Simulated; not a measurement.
# GaMgBa2Pt6, a composed functional: a self-consistent calculation at fixed positions

Program: an electronic-structure code (development build), plane waves with its own PAW datasets. The cell is a known structure type with other elements put in, then strained and with its atoms displaced. It was generated, and needn't be a real material.

## Input

Lengths are in Å, energies in eV and positions fractional. Keys for the starting density, mixing and convergence are left out.

```yaml
crystal:
  lattice:
    - [-0.032984, 4.441433, 4.552033]
    - [4.550535, -0.01093, 4.529979]
    - [4.519819, 4.388663, 0.019786]
  atoms:
    - { symbol: Ga, position: [0.01729, 0.002907, 0.001467] }
    - { symbol: Mg, position: [0.511298, 0.486295, 0.484195] }
    - { symbol: Ba, position: [0.211924, 0.22203, 0.284682] }
    - { symbol: Ba, position: [0.778109, 0.767151, 0.751192] }
    - { symbol: Pt, position: [0.740405, 0.242019, 0.227313] }
    - { symbol: Pt, position: [0.241731, 0.778642, 0.230634] }
    - { symbol: Pt, position: [0.254166, 0.744597, 0.728502] }
    - { symbol: Pt, position: [0.779687, 0.199108, 0.76084] }
    - { symbol: Pt, position: [0.220556, 0.244106, 0.75066] }
    - { symbol: Pt, position: [0.752661, 0.79683, 0.219878] }
kpoints:
  mp_grid: { grid: [4, 4, 4], shift: [0.0, 0.0, 0.0] }
magnetization:
  spin_polarized: false
scf:
  occupations: { method: gaussian, width: 0.1913 }
  lower_state_search: "off"
hamiltonian:
  pseudopotentials: { kind: paw }
  xc:
    exchange: { pbe: { weight: 1.0, kappa: 0.529, mu: 0.2774 } }
    correlation: { pbe: { weight: 1.0, beta: 0.0813 } }
basis:
  ecutwfc: 420
```

## Result

- Free energy: -93187.0035 eV per cell, -9318.7003 eV per atom (its zero depends on the PAW datasets)
- Energy extrapolated to zero smearing: -93186.9412 eV per cell
- Valence electrons: 151
- k-points at the start of the run: 36
- Spin: not polarised

Electrons near each atom are the smooth valence density's integral over a sphere (radii in Å: Ga 1.40, Mg 1.40, Ba 1.40, Pt 1.40). The spheres may overlap, only waves up to 11 Å⁻¹ are summed, and the values aren't ionic charges.

| Atom | Electrons |
|---|---|
| Ga 1 | 15.54 |
| Mg 2 | 10.37 |
| Ba 3 | 7.57 |
| Ba 4 | 7.58 |
| Pt 5 | 17.27 |
| Pt 6 | 17.39 |
| Pt 7 | 17.08 |
| Pt 8 | 17.31 |
| Pt 9 | 17.35 |
| Pt 10 | 17.24 |

Long-wave Fourier components of the smooth valence density, as its integral over the cell times exp(-iG·r), in electrons:

| h k l | d, Å | Re | Im |
|---|---|---|---|
| 1 0 0 | 5.238 | 10.7 | -0.54 |
| 0 1 0 | 5.204 | 17.2 | -0.99 |
| 1 1 1 | 5.187 | 4.91 | -1.86 |
| 0 0 1 | 5.156 | 7.08 | -0.45 |
| 0 1 1 | 4.551 | 35.5 | -1.27 |
| 1 1 0 | 4.531 | 37.1 | 0.99 |
| 1 0 1 | 4.420 | 35.4 | 10.4 |
| 1 0 -1 | 3.212 | 1.29 | -0.28 |
| 1 2 1 | 3.210 | 1.53 | -1.65 |
| 1 -1 0 | 3.194 | 2.43 | 6.35 |
| 2 1 1 | 3.179 | 0.80 | 0.75 |
| 0 1 -1 | 3.149 | 3.58 | 2.58 |
| 1 1 2 | 3.149 | 1.97 | -6.63 |
| 1 -1 -1 | 2.750 | 7.74 | -0.02 |

This state isn't known to be the ground state.
